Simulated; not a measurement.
# I2O4Sr2Bi2, r2SCAN: a self-consistent calculation at fixed positions

Program: an electronic-structure code (development build), plane waves with its own PAW datasets. The cell is strained, with displaced atoms. It was generated, and needn't be a real material.

## Input

Lengths are in Å, energies in eV and positions fractional. Keys for the starting density, mixing and convergence are left out.

```yaml
crystal:
  lattice:
    - [5.705379, -0.030127, 0.002298]
    - [2.887408, -6.792897, 0.070776]
    - [-0.002244, 0.05902, -5.66755]
  atoms:
    - { symbol: I, position: [0.724648, 0.501542, 0.745784] }
    - { symbol: I, position: [0.244273, 0.481226, 0.264542] }
    - { symbol: O, position: [0.216808, 0.018528, 0.008137] }
    - { symbol: O, position: [0.726145, 0.015397, 0.513978] }
    - { symbol: O, position: [0.757641, 0.990721, 0.984034] }
    - { symbol: O, position: [0.23768, 0.003462, 0.512075] }
    - { symbol: Sr, position: [0.403459, 0.200629, 0.753433] }
    - { symbol: Sr, position: [0.591337, 0.822414, 0.248765] }
    - { symbol: Bi, position: [0.068635, 0.848332, 0.736826] }
    - { symbol: Bi, position: [0.920614, 0.146287, 0.252443] }
kpoints:
  mp_grid: { grid: [4, 3, 3], shift: [0.5, 0.5, 0.0] }
magnetization:
  spin_polarized: false
scf:
  occupations: { method: fermi_dirac }
  lower_state_search: "off"
hamiltonian:
  pseudopotentials: { kind: paw }
  xc: r2scan
basis:
  ecutwfc: 500
```

## Result

- Free energy: -49271.7658 eV per cell, -4927.1766 eV per atom (its zero depends on the PAW datasets)
- Energy extrapolated to zero smearing: -49271.7658 eV per cell
- Valence electrons: 108
- k-points at the start of the run: 18
- Spin: not polarised

Electrons near each atom are the smooth valence density's integral over a sphere (radii in Å: I 1.40, O 0.95, Sr 1.40, Bi 1.40). The spheres may overlap, only waves up to 11 Å⁻¹ are summed, and the values aren't ionic charges.

| Atom | Electrons |
|---|---|
| I 1 | 15.18 |
| I 2 | 15.18 |
| O 3 | 5.73 |
| O 4 | 5.73 |
| O 5 | 5.73 |
| O 6 | 5.71 |
| Sr 7 | 8.18 |
| Sr 8 | 8.13 |
| Bi 9 | 12.75 |
| Bi 10 | 12.79 |

Long-wave Fourier components of the smooth valence density, as its integral over the cell times exp(-iG·r), in electrons:

| h k l | d, Å | Re | Im |
|---|---|---|---|
| 0 1 0 | 6.777 | 14.1 | -2.89 |
| 0 0 1 | 5.667 | -2.65 | 1.26 |
| 1 1 0 | 5.278 | 8.93 | 1.75 |
| 1 0 0 | 5.239 | 7.76 | 0.42 |
| 0 1 -1 | 4.392 | 7.53 | -0.01 |
| 0 1 1 | 4.303 | -5.51 | -0.37 |
| 1 1 -1 | 3.879 | -8.17 | -4.61 |
| 1 0 1 | 3.861 | -8.91 | -0.95 |
| 1 1 1 | 3.846 | 7.20 | 2.47 |
| 1 0 -1 | 3.833 | 10.3 | 3.21 |
| 1 2 0 | 3.560 | 6.53 | 0.17 |
| 1 -1 0 | 3.524 | 9.34 | 0.51 |
| 0 2 0 | 3.388 | 28.4 | 1.61 |
| 1 2 -1 | 3.037 | 44.6 | 4.21 |

This state isn't known to be the ground state.
